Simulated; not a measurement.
# Sr2Te2, PBE: a self-consistent calculation at fixed positions

Program: an electronic-structure code (development build), plane waves with its own PAW datasets. The cell is strained, with displaced atoms. It was generated, and needn't be a real material.

## Input

Lengths are in Å, energies in eV and positions fractional. Keys for the starting density, mixing and convergence are left out.

```yaml
crystal:
  lattice:
    - [-6.322304, 3.157686, 3.264911]
    - [3.21638, 0.115898, 3.25947]
    - [3.257355, 3.275167, 0.074924]
  atoms:
    - { symbol: Sr, position: [0.017367, 0.071502, 0.015554] }
    - { symbol: Sr, position: [0.48199, 0.399988, 0.550695] }
    - { symbol: Te, position: [0.260625, 0.784267, 0.721683] }
    - { symbol: Te, position: [0.779617, 0.231748, 0.317411] }
kpoints:
  mp_grid: { grid: [3, 5, 5], shift: [0.0, 0.0, 0.5] }
magnetization:
  spin_polarized: false
scf:
  occupations: { method: fermi_dirac }
  lower_state_search: "off"
hamiltonian:
  pseudopotentials: { kind: paw }
  xc: pbe
basis:
  ecutwfc: 420
```

## Result

- Free energy: -21054.0294 eV per cell, -5263.5074 eV per atom (its zero depends on the PAW datasets)
- Energy extrapolated to zero smearing: -21054.0294 eV per cell
- Valence electrons: 52
- k-points at the start of the run: 38
- Spin: not polarised

Electrons near each atom are the smooth valence density's integral over a sphere (radii in Å: Sr 1.40, Te 1.40). The spheres may overlap, only waves up to 11 Å⁻¹ are summed, and the values aren't ionic charges.

| Atom | Electrons |
|---|---|
| Sr 1 | 8.12 |
| Sr 2 | 8.13 |
| Te 3 | 14.38 |
| Te 4 | 14.27 |

Long-wave Fourier components of the smooth valence density, as its integral over the cell times exp(-iG·r), in electrons:

| h k l | d, Å | Re | Im |
|---|---|---|---|
| 1 0 0 | 7.402 | 1.75 | -2.03 |
| 1 -1 -1 | 3.924 | 1.33 | 3.85 |
| 0 0 1 | 3.875 | -6.51 | 2.15 |
| 0 1 0 | 3.861 | 4.34 | -6.28 |
| 0 1 1 | 3.820 | -11.6 | 2.62 |
| 1 0 -1 | 3.704 | -10.7 | 2.44 |
| 2 0 0 | 3.701 | -10.2 | 5.60 |
| 1 -1 0 | 3.641 | -11.1 | 0.73 |
| 1 1 0 | 3.240 | 27.7 | -2.86 |
| 1 0 1 | 3.214 | 28.0 | -6.67 |
| 2 -1 -1 | 3.197 | 29.6 | -0.42 |
| 1 1 1 | 3.034 | -4.08 | -3.72 |
| 2 0 -1 | 2.940 | 3.96 | -3.32 |
| 2 -1 0 | 2.883 | -4.75 | 3.84 |

This state isn't known to be the ground state.
